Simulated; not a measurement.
# Cs2Lu2Cd2Te6, PBE: a self-consistent calculation at fixed positions

Program: an electronic-structure code (development build), plane waves with its own PAW datasets. The cell is a known structure type with other elements put in, then strained and with its atoms displaced. It was generated, and needn't be a real material.

## Input

Lengths are in Å, energies in eV and positions fractional. Keys for the starting density, mixing and convergence are left out.

```yaml
crystal:
  lattice:
    - [4.381993, -0.004708, 0.059826]
    - [2.199618, -8.134444, 0.045354]
    - [-0.156564, 0.022064, -11.443157]
  atoms:
    - { symbol: Cs, position: [0.7263, 0.514844, 0.245951] }
    - { symbol: Cs, position: [0.238305, 0.499163, 0.742705] }
    - { symbol: Lu, position: [0.96642, 0.987315, 0.490214] }
    - { symbol: Lu, position: [0.994204, 0.002523, 0.998564] }
    - { symbol: Cd, position: [0.439838, 0.079319, 0.261956] }
    - { symbol: Cd, position: [0.507325, 0.934628, 0.751799] }
    - { symbol: Te, position: [0.391897, 0.246301, 0.4454] }
    - { symbol: Te, position: [0.610074, 0.754771, 0.956418] }
    - { symbol: Te, position: [0.646753, 0.740486, 0.5476] }
    - { symbol: Te, position: [0.351906, 0.26549, 0.044933] }
    - { symbol: Te, position: [0.10184, 0.878307, 0.25469] }
    - { symbol: Te, position: [0.945169, 0.116264, 0.750375] }
kpoints:
  mp_grid: { grid: [4, 3, 2], shift: [0.5, 0.5, 0.0] }
magnetization:
  spin_polarized: false
scf:
  occupations: { method: fermi_dirac }
  lower_state_search: "off"
hamiltonian:
  pseudopotentials: { kind: paw }
  xc: pbe
basis:
  ecutwfc: 420
```

## Result

- Free energy: -99205.9894 eV per cell, -8267.1658 eV per atom (its zero depends on the PAW datasets)
- Energy extrapolated to zero smearing: -99205.9894 eV per cell
- Valence electrons: 204
- k-points at the start of the run: 12
- Spin: not polarised

Electrons near each atom are the smooth valence density's integral over a sphere (radii in Å: Cs 1.40, Lu 1.40, Cd 1.40, Te 1.40). The spheres may overlap, only waves up to 11 Å⁻¹ are summed, and the values aren't ionic charges.

| Atom | Electrons |
|---|---|
| Cs 1 | 6.70 |
| Cs 2 | 6.70 |
| Lu 3 | 22.83 |
| Lu 4 | 22.77 |
| Cd 5 | 18.99 |
| Cd 6 | 18.92 |
| Te 7 | 14.29 |
| Te 8 | 14.22 |
| Te 9 | 14.22 |
| Te 10 | 14.17 |
| Te 11 | 14.34 |
| Te 12 | 14.32 |

Long-wave Fourier components of the smooth valence density, as its integral over the cell times exp(-iG·r), in electrons:

| h k l | d, Å | Re | Im |
|---|---|---|---|
| 0 0 1 | 11.440 | -1.36 | -1.98 |
| 0 1 0 | 8.132 | 85.3 | 1.08 |
| 0 1 -1 | 6.640 | 11.2 | -1.85 |
| 0 1 1 | 6.616 | -14.1 | -1.81 |
| 0 0 2 | 5.720 | 13.9 | 6.85 |
| 0 1 -2 | 4.687 | 0.76 | -5.75 |
| 0 1 2 | 4.670 | 5.11 | 10.9 |
| 1 1 0 | 4.232 | -2.46 | -0.24 |
| 1 0 0 | 4.228 | -3.78 | -3.31 |
| 0 2 0 | 4.066 | 23.1 | 1.09 |
| 1 1 -1 | 4.005 | -12.7 | -6.61 |
| 1 0 -1 | 3.999 | 18.7 | -7.26 |
| 1 1 1 | 3.934 | 15.5 | -9.05 |
| 1 0 1 | 3.933 | -16.6 | -5.21 |

This state isn't known to be the ground state.
